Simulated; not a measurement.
# Mn3RhClLuO4Bi2, a composed functional: a self-consistent calculation at fixed positions

Program: an electronic-structure code (development build), plane waves with its own PAW datasets. The cell is a stack of two films. It was generated, and needn't be a real material.

## Input

Lengths are in Å, energies in eV and positions fractional. Keys for the starting density, mixing and convergence are left out.

```yaml
crystal:
  lattice:
    - [3.845123, -0.109888, 0.083584]
    - [0.109888, -3.921297, 0.032129]
    - [0.293795, -0.112933, 13.623878]
  atoms:
    - { symbol: Mn, position: [0.78979, 0.226902, 0.203959] }
    - { symbol: Mn, position: [0.302721, 0.227706, 0.071781] }
    - { symbol: Mn, position: [0.796358, 0.730611, 0.073473] }
    - { symbol: Rh, position: [0.297678, 0.73049, 0.214956] }
    - { symbol: Cl, position: [0.488789, 0.581671, 0.774048] }
    - { symbol: Lu, position: [0.491812, 0.551922, 0.432909] }
    - { symbol: O, position: [0.438012, 0.040327, 0.346953] }
    - { symbol: O, position: [0.987147, 0.598028, 0.345478] }
    - { symbol: O, position: [0.484297, 0.064533, 0.530353] }
    - { symbol: O, position: [0.978047, 0.584858, 0.533717] }
    - { symbol: Bi, position: [0.953605, 0.063637, 0.908179] }
    - { symbol: Bi, position: [0.970197, 0.993416, 0.625401] }
kpoints:
  mp_grid: { grid: [5, 5, 2], shift: [0.0, 0.0, 0.5] }
magnetization:
  spin_polarized: false
scf:
  occupations: { method: methfessel_paxton, width: 0.0285 }
  lower_state_search: "off"
hamiltonian:
  pseudopotentials: { kind: paw }
  xc: { exchange: r2scan, correlation: pbe }
basis:
  ecutwfc: 500
```

## Result

- Free energy: -61039.8562 eV per cell, -5086.6547 eV per atom (its zero depends on the PAW datasets)
- Energy extrapolated to zero smearing: -61039.8560 eV per cell
- Valence electrons: 148
- k-points at the start of the run: 25
- Spin: not polarised

Electrons near each atom are the smooth valence density's integral over a sphere (radii in Å: Mn 1.40, Rh 1.40, Cl 1.28, Lu 1.40, O 0.95, Bi 1.40). The spheres may overlap, only waves up to 11 Å⁻¹ are summed, and the values aren't ionic charges.

| Atom | Electrons |
|---|---|
| Mn 1 | 14.18 |
| Mn 2 | 14.32 |
| Mn 3 | 14.38 |
| Rh 4 | 16.11 |
| Cl 5 | 6.21 |
| Lu 6 | 22.93 |
| O 7 | 5.55 |
| O 8 | 5.59 |
| O 9 | 5.68 |
| O 10 | 5.74 |
| Bi 11 | 12.71 |
| Bi 12 | 12.67 |

Long-wave Fourier components of the smooth valence density, as its integral over the cell times exp(-iG·r), in electrons:

| h k l | d, Å | Re | Im |
|---|---|---|---|
| 0 0 1 | 13.613 | -3.55 | -35.8 |
| 0 0 2 | 6.807 | 12.5 | -11.9 |
| 0 0 3 | 4.538 | -14.0 | -8.45 |
| 0 1 0 | 3.916 | -2.19 | 8.32 |
| 1 0 0 | 3.838 | -6.00 | 1.46 |
| 0 1 1 | 3.778 | 20.9 | 3.49 |
| 0 1 -1 | 3.749 | 11.9 | -25.0 |
| 1 0 1 | 3.736 | 12.7 | 19.0 |
| 1 0 -1 | 3.654 | 21.9 | -12.3 |
| 0 1 2 | 3.416 | -8.22 | -16.0 |
| 1 0 2 | 3.406 | -1.77 | -13.1 |
| 0 0 4 | 3.403 | -7.91 | 6.97 |
| 0 1 -2 | 3.373 | -1.06 | 14.0 |
| 1 0 -2 | 3.284 | -7.65 | 17.3 |

This state isn't known to be the ground state.
